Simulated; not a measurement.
# Ca2Ni2N2, a composed functional: a self-consistent calculation at fixed positions

Program: an electronic-structure code (development build), plane waves with its own PAW datasets. The cell is strained, with displaced atoms. It was generated, and needn't be a real material.

## Input

Lengths are in Å, energies in eV and positions fractional. Keys for the starting density, mixing and convergence are left out.

```yaml
crystal:
  lattice:
    - [3.621156, 0.013079, 0.00623]
    - [0.013079, 3.614107, -0.019133]
    - [0.012195, -0.037452, 7.103131]
  atoms:
    - { symbol: Ca, position: [0.999611, 0.994571, 0.259644] }
    - { symbol: Ca, position: [0.96864, 0.017524, 0.744468] }
    - { symbol: Ni, position: [0.478806, 0.465058, 0.001524], spin: 2.0 }
    - { symbol: Ni, position: [0.492527, 0.479693, 0.487071], spin: 2.0 }
    - { symbol: "N", position: [0.980125, 0.467845, 0.003553] }
    - { symbol: "N", position: [0.508229, 0.027727, 0.502553] }
kpoints:
  mp_grid: { grid: [5, 5, 3], shift: [0, 0, 0] }
magnetization:
  spin_polarized: true
scf:
  occupations: { method: fermi_dirac, width: 0.1388 }
hamiltonian:
  pseudopotentials: { kind: paw }
  xc: { exchange: pbe, correlation: pbe, exx: { coeff: 0.169 } }
basis:
  ecutwfc: 420
```

## Result

- Free energy: -16083.0431 eV per cell, -2680.5072 eV per atom (its zero depends on the PAW datasets)
- Energy extrapolated to zero smearing: -16083.0231 eV per cell
- Valence electrons: 66
- k-points at the start of the run: 38
- Spin: collinear
- Total spin moment of the cell: about -2.0 μB

Electrons near each atom are the smooth valence density's integral over a sphere (radii in Å: Ca 1.40, Ni 1.38, N 1.02). The spheres may overlap, only waves up to 11 Å⁻¹ are summed, and the values aren't ionic charges. The spin moments are the program's own, from other spheres that don't overlap.

| Atom | Electrons | Spin moment, μB |
|---|---|---|
| Ca 1 | 8.57 | 0.00 |
| Ca 2 | 8.56 | 0.00 |
| Ni 3 | 18.21 | -0.80 |
| Ni 4 | 18.43 | -0.69 |
| N 5 | 4.93 | -0.25 |
| N 6 | 5.06 | -0.21 |

Long-wave Fourier components of the smooth valence density, as its integral over the cell times exp(-iG·r), in electrons:

| h k l | d, Å | Re | Im |
|---|---|---|---|
| 0 0 1 | 7.103 | -0.77 | -1.58 |
| 1 0 0 | 3.621 | -16.5 | -0.67 |
| 0 1 0 | 3.614 | -16.0 | -7.09 |
| 0 0 2 | 3.551 | 24.1 | 2.14 |
| 0 1 -1 | 3.235 | -8.25 | -2.74 |
| 1 0 1 | 3.231 | 5.56 | 0.02 |
| 1 0 -1 | 3.221 | 7.98 | -2.00 |
| 0 1 1 | 3.207 | -6.84 | 0.04 |
| 1 1 0 | 2.567 | 28.2 | 6.86 |
| 1 -1 0 | 2.549 | 28.5 | -0.91 |
| 0 1 -2 | 2.546 | -33.9 | -3.51 |
| 1 0 2 | 2.540 | -33.9 | -4.20 |
| 1 0 -2 | 2.531 | -34.1 | -1.11 |
| 0 1 2 | 2.520 | -33.4 | -6.47 |

This state isn't known to be the ground state.
